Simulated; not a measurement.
# O6Tl6F2C2, a composed functional: a self-consistent calculation at fixed positions

Program: an electronic-structure code (development build), plane waves with its own PAW datasets. The cell is strained, with displaced atoms. It was generated, and needn't be a real material.

## Input

Lengths are in Å, energies in eV and positions fractional. Keys for the starting density, mixing and convergence are left out.

```yaml
crystal:
  lattice:
    - [3.918297, 6.445899, -0.02711]
    - [-3.735454, 6.400315, -0.008847]
    - [-0.014759, -0.016891, 5.968499]
  atoms:
    - { symbol: O, position: [0.681079, 0.515126, 0.246331] }
    - { symbol: O, position: [0.326942, 0.491451, 0.760724] }
    - { symbol: O, position: [0.823565, 0.160362, 0.252519] }
    - { symbol: O, position: [0.192763, 0.826385, 0.772109] }
    - { symbol: O, position: [0.012104, 0.300035, 0.238755] }
    - { symbol: O, position: [0.974283, 0.707535, 0.752424] }
    - { symbol: Tl, position: [0.243698, 0.912464, 0.241384] }
    - { symbol: Tl, position: [0.754139, 0.100417, 0.752899] }
    - { symbol: Tl, position: [0.835915, 0.750273, 0.243054] }
    - { symbol: Tl, position: [0.16712, 0.263387, 0.738154] }
    - { symbol: F, position: [0.498465, 0.985195, 0.995166] }
    - { symbol: F, position: [0.484055, 0.004426, 0.48952] }
    - { symbol: C, position: [0.841663, 0.314391, 0.255905] }
    - { symbol: C, position: [0.168198, 0.667603, 0.749964] }
    - { symbol: Tl, position: [0.388735, 0.355369, 0.241741] }
    - { symbol: Tl, position: [0.599767, 0.663448, 0.735931] }
kpoints:
  mp_grid: { grid: [3, 3, 3], shift: [0.5, 0.5, 0.0] }
magnetization:
  spin_polarized: false
scf:
  occupations: { method: fermi_dirac }
  lower_state_search: "off"
hamiltonian:
  pseudopotentials: { kind: paw }
  xc:
    exchange: { pbe: { weight: 1.0, kappa: 0.947, mu: 0.1742 } }
    correlation: { pbe: { weight: 1.0, beta: 0.0306 } }
basis:
  ecutwfc: 420
```

## Result

- Free energy: -73933.7599 eV per cell, -4620.8600 eV per atom (its zero depends on the PAW datasets)
- Energy extrapolated to zero smearing: -73933.7599 eV per cell
- Valence electrons: 136
- k-points at the start of the run: 14
- Spin: not polarised

Electrons near each atom are the smooth valence density's integral over a sphere (radii in Å: O 0.95, Tl 1.40, F 0.96, C 1.06). The spheres may overlap, only waves up to 11 Å⁻¹ are summed, and the values aren't ionic charges.

| Atom | Electrons |
|---|---|
| O 1 | 5.76 |
| O 2 | 5.91 |
| O 3 | 6.03 |
| O 4 | 5.92 |
| O 5 | 5.99 |
| O 6 | 5.82 |
| Tl 7 | 11.16 |
| Tl 8 | 11.13 |
| Tl 9 | 11.15 |
| Tl 10 | 11.16 |
| F 11 | 6.63 |
| F 12 | 6.63 |
| C 13 | 6.10 |
| C 14 | 5.78 |
| Tl 15 | 11.11 |
| Tl 16 | 11.14 |

Long-wave Fourier components of the smooth valence density, as its integral over the cell times exp(-iG·r), in electrons:

| h k l | d, Å | Re | Im |
|---|---|---|---|
| 1 0 0 | 6.633 | -4.63 | -1.17 |
| 0 1 0 | 6.516 | 6.39 | 0.95 |
| 1 1 0 | 6.422 | -6.62 | -0.96 |
| 0 0 1 | 5.968 | 1.63 | -0.34 |
| 1 0 -1 | 4.452 | -8.02 | 0.72 |
| 1 0 1 | 4.421 | 9.13 | -2.10 |
| 0 1 1 | 4.404 | -9.29 | 0.49 |
| 0 1 -1 | 4.399 | 10.2 | 2.46 |
| 1 1 -1 | 4.384 | 12.1 | 1.34 |
| 1 1 1 | 4.360 | -9.46 | 1.18 |
| 1 -1 0 | 3.826 | 1.87 | 2.06 |
| 2 1 0 | 3.769 | 4.86 | 2.14 |
| 1 2 0 | 3.705 | 1.09 | -2.92 |
| 2 0 0 | 3.317 | -12.4 | 3.27 |

This state isn't known to be the ground state.
